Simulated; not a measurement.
# Se8Ga2Cl3Na, a composed functional: a self-consistent calculation at fixed positions

Program: an electronic-structure code (development build), plane waves with its own PAW datasets. The cell is a known structure type with other elements put in, at an estimated volume. It was generated, and needn't be a real material.

## Input

Lengths are in Å, energies in eV and positions fractional. Keys for the starting density, mixing and convergence are left out.

```yaml
crystal:
  lattice:
    - [8.017396, 0.0, 0.0]
    - [-4.008698, 6.943269, 0.0]
    - [0.0, 0.0, 6.461705]
  atoms:
    - { symbol: Se, position: [0.33333, 0.66667, 0.76685] }
    - { symbol: Se, position: [0.66667, 0.33333, 0.23315] }
    - { symbol: Se, position: [0.65026, 0.82513, 0.23565] }
    - { symbol: Se, position: [0.17487, 0.82513, 0.23565] }
    - { symbol: Se, position: [0.17487, 0.34974, 0.23565] }
    - { symbol: Se, position: [0.82513, 0.65026, 0.76435] }
    - { symbol: Se, position: [0.82513, 0.17487, 0.76435] }
    - { symbol: Se, position: [0.34974, 0.17487, 0.76435] }
    - { symbol: Ga, position: [0.33333, 0.66667, 0.39265] }
    - { symbol: Ga, position: [0.66667, 0.33333, 0.60735] }
    - { symbol: Cl, position: [0.5, 0.0, 0.0] }
    - { symbol: Cl, position: [0.0, 0.5, 0.0] }
    - { symbol: Cl, position: [0.5, 0.5, 0.0] }
    - { symbol: Na, position: [0.0, 0.0, 0.5] }
kpoints:
  mp_grid: { grid: [3, 3, 3], shift: [0.0, 0.0, 0.0] }
magnetization:
  spin_polarized: false
scf:
  occupations: { method: fermi_dirac, width: 0.0684 }
  lower_state_search: "off"
hamiltonian:
  pseudopotentials: { kind: paw }
  xc:
    exchange: { pbe: { weight: 1.0, kappa: 0.805, mu: 0.2022 } }
    correlation: pbe
basis:
  ecutwfc: 420
```

## Result

- Free energy: -55939.5678 eV per cell, -3995.6834 eV per atom (its zero depends on the PAW datasets)
- Energy extrapolated to zero smearing: -55939.4501 eV per cell
- Valence electrons: 184
- k-points at the start of the run: 7
- Spin: not polarised

Electrons near each atom are the smooth valence density's integral over a sphere (radii in Å: Se 1.40, Ga 1.40, Cl 1.28, Na 1.40). The spheres may overlap, only waves up to 11 Å⁻¹ are summed, and the values aren't ionic charges.

| Atom | Electrons |
|---|---|
| Se 1 | 14.78 |
| Se 2 | 14.78 |
| Se 3 | 14.79 |
| Se 4 | 14.79 |
| Se 5 | 14.79 |
| Se 6 | 14.79 |
| Se 7 | 14.79 |
| Se 8 | 14.79 |
| Ga 9 | 12.20 |
| Ga 10 | 12.20 |
| Cl 11 | 6.04 |
| Cl 12 | 6.04 |
| Cl 13 | 6.04 |
| Na 14 | 8.26 |

Long-wave Fourier components of the smooth valence density, as its integral over the cell times exp(-iG·r), in electrons:

| h k l | d, Å | Re | Im |
|---|---|---|---|
| 0 1 0 | 6.943 | -14.9 | 0.00 |
| 1 0 0 | 6.943 | -14.9 | 0.00 |
| 1 -1 0 | 6.943 | -14.9 | 0.00 |
| 0 0 1 | 6.462 | 2.20 | 0.00 |
| 0 1 1 | 4.730 | 9.62 | 0.00 |
| 0 1 -1 | 4.730 | -19.6 | 0.00 |
| 1 0 1 | 4.730 | -19.6 | 0.00 |
| 1 0 -1 | 4.730 | 9.62 | 0.00 |
| 1 -1 1 | 4.730 | 9.62 | 0.00 |
| 1 -1 -1 | 4.730 | -19.6 | 0.00 |
| 1 1 0 | 4.009 | 23.8 | 0.00 |
| 1 -2 0 | 4.009 | 23.8 | 0.00 |
| 2 -1 0 | 4.009 | 23.8 | 0.00 |
| 0 2 0 | 3.472 | -37.4 | 0.00 |

This state isn't known to be the ground state.
